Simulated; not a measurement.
# O4Pt2, ωPBEh: a self-consistent calculation at fixed positions

Program: an electronic-structure code (development build), plane waves with its own PAW datasets. The cell matches entry 1537411 of the Crystallography Open Database, at 1.006 times its volume per atom.

## Input

Lengths are in Å, energies in eV and positions fractional. Keys for the starting density, mixing and convergence are left out.

```yaml
crystal:
  lattice:
    - [3.105991, 0.0, 0.0]
    - [-1.552995, 2.689868, 0.0]
    - [0.0, 0.0, 8.336078]
  atoms:
    - { symbol: O, position: [0.3333, 0.6667, 0.375] }
    - { symbol: O, position: [0.6666, 0.3333, 0.875] }
    - { symbol: O, position: [0.0, 0.0, 0.625] }
    - { symbol: O, position: [0.0, 0.0, 0.125] }
    - { symbol: Pt, position: [0.3333, 0.6667, 0.0] }
    - { symbol: Pt, position: [0.6666, 0.3333, 0.5] }
kpoints:
  mp_grid: { grid: [4, 4, 1], shift: [0, 0, 0] }
magnetization:
  spin_polarized: false
scf:
  occupations: { method: fermi_dirac, width: 0.093 }
hamiltonian:
  pseudopotentials: { kind: paw }
  xc: wpbeh
basis:
  ecutwfc: 420
```

## Result

The hybrid ran on the mesh above. Its free energy and density were then corrected to a 7×7×2 mesh, by adding the change that a PBE run showed between the two meshes.

- Free energy: -27289.8243 eV per cell, -4548.3040 eV per atom (its zero depends on the PAW datasets)
- Valence electrons: 60
- k-points at the start of the run: 7
- Spin: not polarised

Electrons near each atom are the smooth valence density's integral over a sphere (radii in Å: O 0.95, Pt 1.40). The spheres may overlap, only waves up to 11 Å⁻¹ are summed, and the values aren't ionic charges.

| Atom | Electrons |
|---|---|
| O 1 | 5.62 |
| O 2 | 5.62 |
| O 3 | 5.62 |
| O 4 | 5.62 |
| Pt 5 | 17.18 |
| Pt 6 | 17.18 |

Long-wave Fourier components of the smooth valence density, as the integral over the cell of the density times exp(-iG·r), in electrons:

| h k l | d, Å | Re | Im |
|---|---|---|---|
| 0 0 2 | 4.168 | 26.6 | 0.01 |
| 0 1 0 | 2.690 | -5.51 | 0.00 |
| 1 0 0 | 2.690 | -5.51 | 0.00 |
| 1 -1 0 | 2.690 | -5.51 | 0.00 |
| 0 1 1 | 2.560 | 4.82 | 11.0 |
| 0 1 -1 | 2.560 | -4.82 | 11.0 |
| 1 -1 1 | 2.560 | 4.82 | 11.0 |
| 1 -1 -1 | 2.560 | -4.82 | 11.0 |
| 1 0 1 | 2.560 | -4.82 | -11.0 |
| 1 0 -1 | 2.560 | 4.82 | -11.0 |
| 0 1 2 | 2.260 | -7.75 | -10.3 |
| 0 1 -2 | 2.260 | -7.75 | 10.3 |
| 1 0 2 | 2.260 | -7.75 | -10.4 |
| 1 0 -2 | 2.260 | -7.76 | 10.3 |

This state isn't known to be the ground state.
